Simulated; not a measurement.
# I8Ti2, PBE: a self-consistent calculation at fixed positions

Program: an electronic-structure code (development build), plane waves with its own PAW datasets. The cell matches entry 1535694 of the Crystallography Open Database, at 0.997 times its volume per atom.

## Input

Lengths are in Å, energies in eV and positions fractional. Keys for the starting density, mixing and convergence are left out.

```yaml
crystal:
  lattice:
    - [6.602858, 4.033748, 0.0]
    - [6.602858, -4.033748, 0.0]
    - [0.077738, 0.0, -6.852186]
  atoms:
    - { symbol: I, position: [0.25769, 0.99429, 0.6023] }
    - { symbol: I, position: [0.00571, 0.74231, 0.8977] }
    - { symbol: I, position: [0.74231, 0.00571, 0.3977] }
    - { symbol: I, position: [0.99429, 0.25769, 0.1023] }
    - { symbol: I, position: [0.49573, 0.27109, 0.92442] }
    - { symbol: I, position: [0.72891, 0.50427, 0.57558] }
    - { symbol: I, position: [0.50427, 0.72891, 0.07558] }
    - { symbol: I, position: [0.27109, 0.49573, 0.42442] }
    - { symbol: Ti, position: [0.3392, 0.6608, 0.75] }
    - { symbol: Ti, position: [0.6608, 0.3392, 0.25] }
kpoints:
  mp_grid: { grid: [3, 3, 3], shift: [0.5, 0.5, 0.0] }
magnetization:
  spin_polarized: false
scf:
  occupations: { method: fermi_dirac, width: 0.0154 }
  lower_state_search: "off"
hamiltonian:
  pseudopotentials: { kind: paw }
  xc: pbe
basis:
  ecutwfc: 420
```

## Result

- Free energy: -65109.7104 eV per cell, -6510.9710 eV per atom (its zero depends on the PAW datasets)
- Energy extrapolated to zero smearing: -65109.7104 eV per cell
- Valence electrons: 160
- k-points at the start of the run: 10
- Spin: not polarised

Electrons near each atom are the smooth valence density's integral over a sphere (radii in Å: I 1.40, Ti 1.40). The spheres may overlap, only waves up to 11 Å⁻¹ are summed, and the values aren't ionic charges.

| Atom | Electrons |
|---|---|
| I 1 | 15.11 |
| I 2 | 15.11 |
| I 3 | 15.11 |
| I 4 | 15.11 |
| I 5 | 15.11 |
| I 6 | 15.11 |
| I 7 | 15.11 |
| I 8 | 15.11 |
| Ti 9 | 10.83 |
| Ti 10 | 10.83 |

Long-wave Fourier components of the smooth valence density, as its integral over the cell times exp(-iG·r), in electrons:

| h k l | d, Å | Re | Im |
|---|---|---|---|
| 0 1 0 | 6.884 | -16.7 | 0.00 |
| 1 0 0 | 6.884 | -16.7 | 0.00 |
| 1 1 0 | 6.602 | 26.6 | 0.00 |
| 0 1 1 | 4.871 | -22.9 | 0.00 |
| 1 0 1 | 4.871 | 22.9 | 0.00 |
| 0 1 -1 | 4.842 | 19.1 | 0.00 |
| 1 0 -1 | 4.842 | -19.1 | 0.00 |
| 1 -1 0 | 4.034 | -4.05 | 0.00 |
| 1 2 0 | 3.864 | -10.9 | 0.00 |
| 2 1 0 | 3.864 | -10.9 | 0.00 |
| 1 -1 1 | 3.476 | 33.2 | 0.00 |
| 1 -1 -1 | 3.476 | -33.2 | 0.00 |
| 0 2 0 | 3.442 | -6.14 | 0.00 |
| 2 0 0 | 3.442 | -6.14 | 0.00 |

This state isn't known to be the ground state.
